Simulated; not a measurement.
# In2Fe6Ge, PBE: a self-consistent calculation at fixed positions

Program: an electronic-structure code (development build), plane waves with its own PAW datasets. The cell is a crystal's, with a point defect. It was generated, and needn't be a real material.

## Input

Lengths are in Å, energies in eV and positions fractional. Keys for the starting density, mixing and convergence are left out.

```yaml
crystal:
  lattice:
    - [8.387663, 0.02109, 0.272911]
    - [0.010545, 4.422086, -0.112371]
    - [0.136455, -0.112371, 4.145026]
  atoms:
    - { symbol: In, position: [0.998407, 0.000216, 0.004259] }
    - { symbol: In, position: [0.497886, 0.015268, 0.999715] }
    - { symbol: Fe, position: [0.998254, 0.502302, 0.495139] }
    - { symbol: Fe, position: [0.504594, 0.501979, 0.491467] }
    - { symbol: Fe, position: [0.253828, 0.99952, 0.501791] }
    - { symbol: Fe, position: [0.754357, 0.005812, 0.502322] }
    - { symbol: Fe, position: [0.250759, 0.489735, 0.010621] }
    - { symbol: Fe, position: [0.749439, 0.510496, 0.008265] }
    - { symbol: Ge, position: [0.240627, 0.973262, 0.016351] }
kpoints:
  mp_grid: { grid: [2, 4, 4], shift: [0.5, 0.5, 0.0] }
magnetization:
  spin_polarized: false
scf:
  occupations: { method: methfessel_paxton, width: 0.0157 }
  lower_state_search: "off"
hamiltonian:
  pseudopotentials: { kind: paw }
  xc: pbe
basis:
  ecutwfc: 420
```

## Result

- Free energy: -42357.2869 eV per cell, -4706.3652 eV per atom (its zero depends on the PAW datasets)
- Energy extrapolated to zero smearing: -42357.2866 eV per cell
- Valence electrons: 136
- k-points at the start of the run: 16
- Spin: not polarised

Electrons near each atom are the smooth valence density's integral over a sphere (radii in Å: In 1.40, Fe 1.40, Ge 1.40). The spheres may overlap, only waves up to 11 Å⁻¹ are summed, and the values aren't ionic charges.

| Atom | Electrons |
|---|---|
| In 1 | 11.86 |
| In 2 | 11.70 |
| Fe 3 | 15.11 |
| Fe 4 | 15.12 |
| Fe 5 | 16.12 |
| Fe 6 | 15.13 |
| Fe 7 | 15.75 |
| Fe 8 | 15.10 |
| Ge 9 | 14.97 |

Long-wave Fourier components of the smooth valence density, as its integral over the cell times exp(-iG·r), in electrons:

| h k l | d, Å | Re | Im |
|---|---|---|---|
| 1 0 0 | 8.374 | 0.70 | -12.6 |
| 0 1 0 | 4.417 | 3.97 | 0.91 |
| 2 0 0 | 4.187 | -18.9 | 0.04 |
| 0 0 1 | 4.134 | 3.64 | -3.76 |
| 1 1 0 | 3.919 | 1.48 | -10.5 |
| 1 -1 0 | 3.895 | 0.17 | -12.4 |
| 1 0 1 | 3.808 | -0.87 | -11.4 |
| 1 0 -1 | 3.614 | 1.76 | -11.1 |
| 0 1 -1 | 3.101 | 1.72 | -0.47 |
| 2 1 0 | 3.050 | -17.1 | -0.93 |
| 2 0 1 | 3.043 | -17.5 | -0.64 |
| 2 -1 0 | 3.027 | -17.6 | 2.48 |
| 1 -1 1 | 2.951 | 0.10 | -10.1 |
| 0 1 1 | 2.942 | 1.80 | 2.40 |

This state isn't known to be the ground state.
